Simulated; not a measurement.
# I6Tl2Pb2, PBE: a self-consistent calculation at fixed positions

Program: an electronic-structure code (development build), plane waves with its own PAW datasets. The cell is a slab in vacuum. It was generated, and needn't be a real material.

## Input

Lengths are in Å, energies in eV and positions fractional. Keys for the starting density, mixing and convergence are left out.

```yaml
crystal:
  lattice:
    - [4.575049, 0.0, 0.0]
    - [-0.027307, -12.005772, 0.0]
    - [0.0, 0.0, 15.024046]
  atoms:
    - { symbol: I, position: [0.937396, 0.768489, 0.055239] }
    - { symbol: I, position: [0.53555, 0.230563, 0.378022] }
    - { symbol: Tl, position: [0.48283, 0.758798, 0.204339] }
    - { symbol: Tl, position: [0.901099, 0.218431, 0.215206] }
    - { symbol: I, position: [0.042095, 0.933661, 0.328112] }
    - { symbol: I, position: [0.451699, 0.454424, 0.10431] }
    - { symbol: I, position: [0.500175, 0.057866, 0.071697] }
    - { symbol: I, position: [0.951331, 0.559154, 0.33613] }
    - { symbol: Pb, position: [0.522493, 0.018915, 0.484654] }
    - { symbol: Pb, position: [0.501067, 0.510051, 0.474258] }
kpoints:
  mp_grid: { grid: [4, 2, 1], shift: [0.0, 0.5, 0.0] }
magnetization:
  spin_polarized: false
scf:
  occupations: { method: methfessel_paxton, width: 0.131 }
  lower_state_search: "off"
hamiltonian:
  pseudopotentials: { kind: paw }
  xc: pbe
basis:
  ecutwfc: 420
```

## Result

- Free energy: -91779.6016 eV per cell, -9177.9602 eV per atom (its zero depends on the PAW datasets)
- Energy extrapolated to zero smearing: -91779.5926 eV per cell
- Valence electrons: 156
- k-points at the start of the run: 4
- Spin: not polarised

Electrons near each atom are the smooth valence density's integral over a sphere (radii in Å: I 1.40, Tl 1.40, Pb 1.40). The spheres may overlap, only waves up to 11 Å⁻¹ are summed, and the values aren't ionic charges.

| Atom | Electrons |
|---|---|
| I 1 | 15.02 |
| I 2 | 15.07 |
| Tl 3 | 11.14 |
| Tl 4 | 11.15 |
| I 5 | 15.00 |
| I 6 | 14.98 |
| I 7 | 14.99 |
| I 8 | 15.00 |
| Pb 9 | 11.80 |
| Pb 10 | 11.82 |

Long-wave Fourier components of the smooth valence density, as the integral over the cell of the density times exp(-iG·r), in electrons:

| h k l | d, Å | Re | Im |
|---|---|---|---|
| 0 0 1 | 15.024 | -4.60 | -91.3 |
| 0 1 0 | 12.006 | 6.29 | 1.60 |
| 0 1 1 | 9.379 | 2.86 | 11.8 |
| 0 1 -1 | 9.379 | 3.18 | 14.6 |
| 0 0 2 | 7.512 | 14.1 | 0.29 |
| 0 1 2 | 6.368 | 10.8 | 0.42 |
| 0 1 -2 | 6.368 | -4.42 | 0.34 |
| 0 2 0 | 6.003 | 17.4 | -8.12 |
| 0 2 1 | 5.574 | -23.4 | 7.92 |
| 0 2 -1 | 5.574 | -17.6 | 5.29 |
| 0 0 3 | 5.008 | 7.91 | -41.8 |
| 0 2 2 | 4.689 | 29.6 | 2.97 |
| 0 2 -2 | 4.689 | 19.8 | -10.8 |
| 0 1 3 | 4.622 | 1.38 | 10.3 |

This state isn't known to be the ground state.
